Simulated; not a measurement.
# O6Ti2Ni2, PBE +U: a self-consistent calculation at fixed positions

Program: an electronic-structure code (development build), plane waves with its own PAW datasets. The cell is a known structure type with other elements put in, at an estimated volume. It was generated, and needn't be a real material.

## Input

Lengths are in Å, energies in eV and positions fractional. Keys for the starting density, mixing and convergence are left out.

```yaml
crystal:
  lattice:
    - [2.31735067, -4.46775749, 0.0]
    - [0.0, 2.83486037, -4.15866601]
    - [3.14815555, 4.46775749, 0.0]
  atoms:
    - { symbol: O, position: [0.49, 0.72, 0.64], spin: 0.6 }
    - { symbol: O, position: [0.28, 0.13, 0.64], spin: 0.6 }
    - { symbol: O, position: [0.87, 0.51, 0.64], spin: 0.6 }
    - { symbol: O, position: [0.51, 0.28, 0.36], spin: 0.6 }
    - { symbol: O, position: [0.72, 0.87, 0.36], spin: 0.6 }
    - { symbol: O, position: [0.13, 0.49, 0.36], spin: 0.6 }
    - { symbol: Ti, position: [0.151, 0.849, 0.453], spin: -4.65 }
    - { symbol: Ti, position: [0.849, 0.151, 0.547], spin: -4.65 }
    - { symbol: Ni, position: [0.35, 0.65, 0.05], spin: -0.79 }
    - { symbol: Ni, position: [0.65, 0.35, 0.95], spin: 0.79 }
kpoints:
  mp_grid: { grid: [4, 4, 4], shift: [0.0, 0.0, 0.5] }
magnetization:
  spin_polarized: true
scf:
  occupations: { method: fermi_dirac }
  lower_state_search: "off"
hamiltonian:
  pseudopotentials: { kind: paw }
  xc: pbe
  hubbard:
    projectors: all-electron-ortho-atomic
    sites:
      - { species: Ni, l: d, u_eff: 3.9 }
      - { species: Ti, l: d, u_eff: 1.36 }
basis:
  ecutwfc: 420
```

## Result

- Free energy: -20073.5531 eV per cell, -2007.3553 eV per atom (its zero depends on the PAW datasets)
- Valence electrons: 96
- Spin: collinear
- Total spin moment of the cell: about 0.0 μB

Electrons near each atom are the smooth valence density's integral over a sphere (radii in Å: O 0.95, Ti 1.40, Ni 1.38). The spheres may overlap, only waves up to 11 Å⁻¹ are summed, and the values aren't ionic charges. The spin moments are the program's own, from other spheres that don't overlap.

| Atom | Electrons | Spin moment, μB |
|---|---|---|
| O 1 | 5.77 | -0.01 |
| O 2 | 5.77 | -0.01 |
| O 3 | 5.77 | -0.01 |
| O 4 | 5.77 | 0.01 |
| O 5 | 5.77 | 0.01 |
| O 6 | 5.77 | 0.01 |
| Ti 7 | 12.66 | 0.01 |
| Ti 8 | 12.66 | -0.01 |
| Ni 9 | 17.24 | -1.53 |
| Ni 10 | 17.24 | 1.53 |

Long-wave Fourier components of the smooth valence density, as its integral over the cell times exp(-iG·r), in electrons:

| h k l | d, Å | Re | Im |
|---|---|---|---|
| 0 0 1 | 4.629 | -8.58 | 0.00 |
| 0 1 0 | 4.159 | -12.8 | 0.00 |
| 1 0 0 | 4.159 | -12.8 | 0.00 |
| 1 -1 -1 | 4.159 | -12.8 | 0.00 |
| 0 1 1 | 3.692 | -13.8 | 0.00 |
| 1 0 -1 | 3.692 | -13.8 | 0.00 |
| 1 -1 0 | 3.692 | -13.8 | 0.00 |
| 0 1 -1 | 2.716 | -26.6 | 0.00 |
| 1 0 1 | 2.716 | -26.6 | 0.00 |
| 1 -1 -2 | 2.716 | -26.6 | 0.00 |
| 1 1 0 | 2.517 | 26.5 | 0.00 |
| 1 -2 -1 | 2.517 | 26.5 | 0.00 |
| 2 -1 -1 | 2.517 | 26.5 | 0.00 |
| 1 0 -2 | 2.342 | 3.45 | 0.00 |

This state isn't known to be the ground state.
